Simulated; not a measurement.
# Ba2SiYO6, LDA with spin-orbit coupling: a self-consistent calculation at fixed positions

Program: an electronic-structure code (development build), plane waves with its own PAW datasets. The cell is a known structure type with other elements put in, at an estimated volume. It was generated, and needn't be a real material.

## Input

Lengths are in Å, energies in eV and positions fractional. Keys for the starting density, mixing and convergence are left out.

```yaml
crystal:
  lattice:
    - [0.0, 4.217326, 4.217326]
    - [4.217326, 0.0, 4.217326]
    - [4.217326, 4.217326, 0.0]
  atoms:
    - { symbol: Ba, position: [0.25, 0.25, 0.25] }
    - { symbol: Ba, position: [0.75, 0.75, 0.75] }
    - { symbol: Si, position: [0.0, 0.0, 0.0] }
    - { symbol: "Y", position: [0.5, 0.5, 0.5] }
    - { symbol: O, position: [0.754, 0.246, 0.246] }
    - { symbol: O, position: [0.246, 0.754, 0.246] }
    - { symbol: O, position: [0.246, 0.754, 0.754] }
    - { symbol: O, position: [0.754, 0.246, 0.754] }
    - { symbol: O, position: [0.246, 0.246, 0.754] }
    - { symbol: O, position: [0.754, 0.754, 0.246] }
kpoints:
  mp_grid: { grid: [4, 4, 4], shift: [0.0, 0.0, 0.0] }
magnetization:
  noncollinear: true
  spin_orbit: true
scf:
  occupations: { method: fermi_dirac }
hamiltonian:
  pseudopotentials: { kind: paw_fr }
  xc: lda
basis:
  ecutwfc: 420
```

## Result

- Free energy: -19265.9714 eV per cell, -1926.5971 eV per atom (its zero depends on the PAW datasets)
- Energy extrapolated to zero smearing: -19265.8716 eV per cell
- Valence electrons: 71
- k-points at the start of the run: 8
- Spin: spinor wavefunctions, with every site's spin moment under 0.01 μB

Electrons near each atom are the smooth valence density's integral over a sphere (radii in Å: Ba 1.40, Si 1.40, Y 1.40, O 0.95). The spheres may overlap, only waves up to 11 Å⁻¹ are summed, and the values aren't ionic charges.

| Atom | Electrons |
|---|---|
| Ba 1 | 7.34 |
| Ba 2 | 7.34 |
| Si 3 | 3.41 |
| Y 4 | 9.49 |
| O 5 | 5.58 |
| O 6 | 5.58 |
| O 7 | 5.58 |
| O 8 | 5.58 |
| O 9 | 5.58 |
| O 10 | 5.58 |

Long-wave Fourier components of the smooth valence density, as its integral over the cell times exp(-iG·r), in electrons:

| h k l | d, Å | Re | Im |
|---|---|---|---|
| 0 0 1 | 4.870 | -4.90 | 0.00 |
| 0 1 0 | 4.870 | -4.90 | 0.00 |
| 1 0 0 | 4.870 | -4.90 | 0.00 |
| 1 1 1 | 4.870 | -4.90 | 0.00 |
| 0 1 1 | 4.217 | 8.51 | 0.00 |
| 1 0 1 | 4.217 | 8.51 | 0.00 |
| 1 1 0 | 4.217 | 8.51 | 0.00 |
| 0 1 -1 | 2.982 | 3.93 | 0.00 |
| 1 0 -1 | 2.982 | 3.93 | 0.00 |
| 1 1 2 | 2.982 | 3.93 | 0.00 |
| 1 2 1 | 2.982 | 3.93 | 0.00 |
| 1 -1 0 | 2.982 | 3.93 | 0.00 |
| 2 1 1 | 2.982 | 3.93 | 0.00 |
| 0 1 2 | 2.543 | -4.08 | 0.00 |

This state isn't known to be the ground state.
